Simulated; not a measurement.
# Fe3As3Ni3, r2SCAN: a self-consistent calculation at fixed positions

Program: an electronic-structure code (development build), plane waves with its own PAW datasets. The cell is a known structure type with other elements put in, at an estimated volume. It was generated, and needn't be a real material.

## Input

Lengths are in Å, energies in eV and positions fractional. Keys for the starting density, mixing and convergence are left out.

```yaml
crystal:
  lattice:
    - [6.124935, 0.0, 0.0]
    - [-3.062467, 5.304352, 0.0]
    - [0.0, 0.0, 3.465874]
  atoms:
    - { symbol: Fe, position: [0.2557, 0.0, 0.0] }
    - { symbol: Fe, position: [0.7443, 0.7443, 0.0] }
    - { symbol: Fe, position: [0.0, 0.2557, 0.0] }
    - { symbol: As, position: [0.3333, 0.6667, 0.0] }
    - { symbol: As, position: [0.6667, 0.3333, 0.0] }
    - { symbol: As, position: [0.0, 0.0, 0.5] }
    - { symbol: Ni, position: [0.59, 0.0, 0.5] }
    - { symbol: Ni, position: [0.41, 0.41, 0.5] }
    - { symbol: Ni, position: [0.0, 0.59, 0.5] }
kpoints:
  mp_grid: { grid: [4, 4, 5], shift: [0.0, 0.0, 0.0] }
magnetization:
  spin_polarized: false
scf:
  occupations: { method: methfessel_paxton, width: 0.0229 }
  lower_state_search: "off"
hamiltonian:
  pseudopotentials: { kind: paw }
  xc: r2scan
basis:
  ecutwfc: 500
```

## Result

- Free energy: -45586.0235 eV per cell, -5065.1137 eV per atom (its zero depends on the PAW datasets)
- Energy extrapolated to zero smearing: -45586.0238 eV per cell
- Valence electrons: 147
- k-points at the start of the run: 21
- Spin: not polarised

Electrons near each atom are the smooth valence density's integral over a sphere (radii in Å: Fe 1.40, As 1.40, Ni 1.38). The spheres may overlap, only waves up to 11 Å⁻¹ are summed, and the values aren't ionic charges.

| Atom | Electrons |
|---|---|
| Fe 1 | 16.16 |
| Fe 2 | 16.16 |
| Fe 3 | 16.16 |
| As 4 | 14.66 |
| As 5 | 14.66 |
| As 6 | 14.82 |
| Ni 7 | 17.72 |
| Ni 8 | 17.72 |
| Ni 9 | 17.72 |

Long-wave Fourier components of the smooth valence density, as its integral over the cell times exp(-iG·r), in electrons:

| h k l | d, Å | Re | Im |
|---|---|---|---|
| 0 1 0 | 5.304 | 1.98 | 0.00 |
| 1 0 0 | 5.304 | 1.98 | 0.00 |
| 1 -1 0 | 5.304 | 1.97 | 0.00 |
| 0 0 1 | 3.466 | 4.57 | 0.00 |
| 1 1 0 | 3.062 | 0.64 | 3.10 |
| 1 -2 0 | 3.062 | 0.64 | 3.10 |
| 2 -1 0 | 3.062 | 0.64 | -3.10 |
| 0 1 1 | 2.901 | 0.05 | 0.00 |
| 0 1 -1 | 2.901 | 0.05 | 0.00 |
| 1 0 1 | 2.901 | 0.05 | 0.00 |
| 1 0 -1 | 2.901 | 0.05 | 0.00 |
| 1 -1 1 | 2.901 | 0.04 | 0.00 |
| 1 -1 -1 | 2.901 | 0.04 | 0.00 |
| 0 2 0 | 2.652 | 13.1 | 0.00 |

This state isn't known to be the ground state.
